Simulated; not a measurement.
# ThB6, PBE0: a self-consistent calculation at fixed positions

Program: an electronic-structure code (development build), plane waves with its own PAW datasets. The cell is strained, with displaced atoms. It was generated, and needn't be a real material.

## Input

Lengths are in Å, energies in eV and positions fractional. Keys for the starting density, mixing and convergence are left out.

```yaml
crystal:
  lattice:
    - [4.084801, -0.077099, -0.013603]
    - [-0.077099, 4.146737, 0.019676]
    - [-0.013603, 0.019676, 4.021386]
  atoms:
    - { symbol: Th, position: [0.494508, 0.506366, 0.49451] }
    - { symbol: B, position: [0.288477, 0.993251, 0.00149] }
    - { symbol: B, position: [0.000253, 0.292481, 0.997555] }
    - { symbol: B, position: [0.710435, 0.999346, 0.998919] }
    - { symbol: B, position: [0.003906, 0.71059, 0.997928] }
    - { symbol: B, position: [0.001795, 0.988716, 0.294257] }
    - { symbol: B, position: [0.993246, 0.001188, 0.704528] }
kpoints:
  mp_grid: { grid: [3, 3, 3], shift: [0, 0, 0] }
magnetization:
  spin_polarized: false
scf:
  occupations: { method: gaussian, width: 0.0154 }
hamiltonian:
  pseudopotentials: { kind: paw }
  xc: pbe0
basis:
  ecutwfc: 420
```

## Result

The hybrid ran on the mesh above. Its free energy and density were then corrected to a 5×4×5 mesh, by adding the change that a PBE run showed between the two meshes.

- Free energy: -14171.7131 eV per cell, -2024.5304 eV per atom (its zero depends on the PAW datasets)
- Valence electrons: 30
- k-points at the start of the run: 14
- Spin: not polarised

Electrons near each atom are the smooth valence density's integral over a sphere (radii in Å: Th 1.40, B 1.15). The spheres may overlap, only waves up to 11 Å⁻¹ are summed, and the values aren't ionic charges.

| Atom | Electrons |
|---|---|
| Th 1 | 8.47 |
| B 2 | 3.84 |
| B 3 | 3.72 |
| B 4 | 3.83 |
| B 5 | 3.85 |
| B 6 | 3.89 |
| B 7 | 3.89 |

Long-wave Fourier components of the smooth valence density, as its integral over the cell times exp(-iG·r), in electrons:

| h k l | d, Å | Re | Im |
|---|---|---|---|
| 0 1 0 | 4.144 | 0.86 | 0.50 |
| 1 0 0 | 4.083 | 0.92 | -0.21 |
| 0 0 1 | 4.021 | 0.79 | -0.17 |
| 1 -1 0 | 2.964 | 4.97 | 0.25 |
| 0 1 1 | 2.900 | 4.85 | 0.02 |
| 1 0 -1 | 2.874 | 4.76 | -0.09 |
| 0 1 -1 | 2.872 | 4.53 | -0.19 |
| 1 0 1 | 2.856 | 4.51 | 0.22 |
| 1 1 0 | 2.856 | 4.76 | 0.12 |
| 1 -1 -1 | 2.399 | -3.55 | -0.07 |
| 1 -1 1 | 2.373 | -3.69 | -0.22 |
| 1 1 1 | 2.330 | -3.19 | -0.07 |
| 1 1 -1 | 2.326 | -3.19 | 0.07 |
| 0 2 0 | 2.072 | 2.72 | 0.08 |

This state isn't known to be the ground state.
